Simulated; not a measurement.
# VCo3, PBE: a self-consistent calculation at fixed positions

Program: an electronic-structure code (development build), plane waves with its own PAW datasets. The cell is a known structure type with other elements put in, then strained and with its atoms displaced. It was generated, and needn't be a real material.

## Input

Lengths are in Å, energies in eV and positions fractional. Keys for the starting density, mixing and convergence are left out.

```yaml
crystal:
  lattice:
    - [3.651531, -0.009461, 0.012596]
    - [-0.009461, 3.51427, -0.021409]
    - [0.012596, -0.021409, 3.410296]
  atoms:
    - { symbol: V, position: [0.967308, 0.027247, 0.997968] }
    - { symbol: Co, position: [0.996902, 0.491868, 0.480946] }
    - { symbol: Co, position: [0.46569, 0.027929, 0.482117] }
    - { symbol: Co, position: [0.520627, 0.50634, 0.034384] }
kpoints:
  mp_grid: { grid: [5, 5, 5], shift: [0.5, 0.5, 0.5] }
magnetization:
  spin_polarized: false
scf:
  occupations: { method: fermi_dirac }
  lower_state_search: "off"
hamiltonian:
  pseudopotentials: { kind: paw }
  xc: pbe
basis:
  ecutwfc: 420
```

## Result

- Free energy: -18291.2051 eV per cell, -4572.8013 eV per atom (its zero depends on the PAW datasets)
- Energy extrapolated to zero smearing: -18291.1305 eV per cell
- Valence electrons: 64
- k-points at the start of the run: 63
- Spin: not polarised

Electrons near each atom are the smooth valence density's integral over a sphere (radii in Å: V 1.40, Co 1.39). The spheres may overlap, only waves up to 11 Å⁻¹ are summed, and the values aren't ionic charges.

| Atom | Electrons |
|---|---|
| V 1 | 12.78 |
| Co 2 | 17.28 |
| Co 3 | 17.24 |
| Co 4 | 17.24 |

Long-wave Fourier components of the smooth valence density, as its integral over the cell times exp(-iG·r), in electrons:

| h k l | d, Å | Re | Im |
|---|---|---|---|
| 1 0 0 | 3.651 | -4.08 | 1.05 |
| 0 1 0 | 3.514 | -4.63 | -4.13 |
| 0 0 1 | 3.410 | -4.44 | -5.89 |
| 1 -1 0 | 2.539 | -3.87 | -2.35 |
| 1 1 0 | 2.525 | -4.31 | -2.97 |
| 1 0 1 | 2.501 | -4.16 | 7.49 |
| 1 0 -1 | 2.483 | -4.26 | 2.71 |
| 0 1 -1 | 2.462 | -3.66 | -0.84 |
| 0 1 1 | 2.432 | -4.01 | 4.29 |
| 1 -1 1 | 2.050 | 32.8 | 4.82 |
| 1 1 -1 | 2.033 | 34.7 | -0.60 |
| 1 1 1 | 2.026 | 33.6 | -0.06 |
| 1 -1 -1 | 2.023 | 33.6 | 4.43 |
| 2 0 0 | 1.826 | 29.8 | 3.76 |

This state isn't known to be the ground state.
